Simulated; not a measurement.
# Ba2CoMoO6, HSE06: a self-consistent calculation at fixed positions

Program: an electronic-structure code (development build), plane waves with its own PAW datasets. The cell is a known structure type with other elements put in, at an estimated volume. It was generated, and needn't be a real material.

## Input

Lengths are in Å, energies in eV and positions fractional. Keys for the starting density, mixing and convergence are left out.

```yaml
crystal:
  lattice:
    - [0.0, 3.993206, 3.993206]
    - [3.993206, 0.0, 3.993206]
    - [3.993206, 3.993206, 0.0]
  atoms:
    - { symbol: Ba, position: [0.25, 0.25, 0.25] }
    - { symbol: Ba, position: [0.75, 0.75, 0.75] }
    - { symbol: Co, position: [0.0, 0.0, 0.0] }
    - { symbol: Mo, position: [0.5, 0.5, 0.5] }
    - { symbol: O, position: [0.7395, 0.2605, 0.2605] }
    - { symbol: O, position: [0.2605, 0.7395, 0.2605] }
    - { symbol: O, position: [0.2605, 0.7395, 0.7395] }
    - { symbol: O, position: [0.7395, 0.2605, 0.7395] }
    - { symbol: O, position: [0.2605, 0.2605, 0.7395] }
    - { symbol: O, position: [0.7395, 0.7395, 0.2605] }
kpoints:
  mp_grid: { grid: [2, 2, 2], shift: [0, 0, 0] }
magnetization:
  spin_polarized: false
scf:
  occupations: { method: fermi_dirac }
hamiltonian:
  pseudopotentials: { kind: paw }
  xc: hse06
basis:
  ecutwfc: 420
```

## Result

The hybrid ran on the mesh above. Its free energy and density were then corrected to a 4×4×4 mesh, by adding the change that a PBE run showed between the two meshes.

- Free energy: -25400.2635 eV per cell, -2540.0264 eV per atom (its zero depends on the PAW datasets)
- Valence electrons: 87
- k-points at the start of the run: 3
- Spin: not polarised

Electrons near each atom are the smooth valence density's integral over a sphere (radii in Å: Ba 1.40, Co 1.39, Mo 1.40, O 0.95). The spheres may overlap, only waves up to 11 Å⁻¹ are summed, and the values aren't ionic charges.

| Atom | Electrons |
|---|---|
| Ba 1 | 7.41 |
| Ba 2 | 7.41 |
| Co 3 | 16.65 |
| Mo 4 | 13.76 |
| O 5 | 5.76 |
| O 6 | 5.76 |
| O 7 | 5.76 |
| O 8 | 5.76 |
| O 9 | 5.76 |
| O 10 | 5.76 |

Long-wave Fourier components of the smooth valence density, as its integral over the cell times exp(-iG·r), in electrons:

| h k l | d, Å | Re | Im |
|---|---|---|---|
| 0 0 1 | 4.611 | 2.20 | 0.00 |
| 0 1 0 | 4.611 | 2.20 | 0.00 |
| 1 0 0 | 4.611 | 2.20 | 0.00 |
| 1 1 1 | 4.611 | 2.20 | 0.00 |
| 0 1 1 | 3.993 | 23.4 | 0.00 |
| 1 0 1 | 3.993 | 23.4 | 0.00 |
| 1 1 0 | 3.993 | 23.4 | 0.00 |
| 0 1 -1 | 2.824 | 16.6 | 0.00 |
| 1 0 -1 | 2.824 | 16.6 | 0.00 |
| 1 1 2 | 2.824 | 16.6 | 0.00 |
| 1 2 1 | 2.824 | 16.6 | 0.00 |
| 1 -1 0 | 2.824 | 16.6 | 0.00 |
| 2 1 1 | 2.824 | 16.6 | 0.00 |
| 0 1 2 | 2.408 | 5.82 | 0.00 |

This state isn't known to be the ground state.
